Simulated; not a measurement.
# NaScO2, r2SCAN: a self-consistent calculation at fixed positions

Program: an electronic-structure code (development build), plane waves with its own PAW datasets. The cell matches entry 1537430 of the Crystallography Open Database, at 0.986 times its volume per atom.

## Input

Lengths are in Å, energies in eV and positions fractional. Keys for the starting density, mixing and convergence are left out.

```yaml
crystal:
  lattice:
    - [3.15085, 0.0, 0.0]
    - [-1.575425, 2.728719, 0.0]
    - [0.0, -1.819143, 5.397377]
  atoms:
    - { symbol: Na, position: [0.5, 0.0, 0.5] }
    - { symbol: Sc, position: [0.0, 0.0, 0.0] }
    - { symbol: O, position: [0.262, 0.524, 0.786] }
    - { symbol: O, position: [0.738, 0.476, 0.214] }
kpoints:
  mp_grid: { grid: [7, 7, 4], shift: [0.0, 0.5, 0.0] }
magnetization:
  spin_polarized: false
scf:
  occupations: { method: fermi_dirac }
  lower_state_search: "off"
hamiltonian:
  pseudopotentials: { kind: paw }
  xc: r2scan
basis:
  ecutwfc: 500
```

## Result

- Free energy: -4773.6057 eV per cell, -1193.4014 eV per atom (its zero depends on the PAW datasets)
- Energy extrapolated to zero smearing: -4773.6057 eV per cell
- Valence electrons: 32
- k-points at the start of the run: 60
- Spin: not polarised

Electrons near each atom are the smooth valence density's integral over a sphere (radii in Å: Na 1.40, Sc 1.40, O 0.95). The spheres may overlap, only waves up to 11 Å⁻¹ are summed, and the values aren't ionic charges.

| Atom | Electrons |
|---|---|
| Na 1 | 8.50 |
| Sc 2 | 9.93 |
| O 3 | 5.74 |
| O 4 | 5.74 |

Long-wave Fourier components of the smooth valence density, as its integral over the cell times exp(-iG·r), in electrons:

| h k l | d, Å | Re | Im |
|---|---|---|---|
| 0 0 1 | 5.397 | 3.40 | 0.00 |
| 0 0 2 | 2.699 | 4.49 | 0.00 |
| 0 1 -1 | 2.691 | -1.33 | 0.00 |
| 1 0 0 | 2.691 | -1.33 | 0.00 |
| 1 -1 0 | 2.691 | -1.33 | 0.00 |
| 0 1 0 | 2.586 | 3.64 | 0.00 |
| 1 0 -1 | 2.586 | 3.64 | 0.00 |
| 1 -1 1 | 2.586 | 3.64 | 0.00 |
| 0 1 -2 | 2.263 | 17.4 | 0.00 |
| 1 0 1 | 2.263 | 17.4 | 0.00 |
| 1 -1 -1 | 2.263 | 17.4 | 0.00 |
| 0 1 1 | 2.087 | -3.59 | 0.00 |
| 1 0 -2 | 2.087 | -3.59 | 0.00 |
| 1 -1 2 | 2.087 | -3.59 | 0.00 |

This state isn't known to be the ground state.
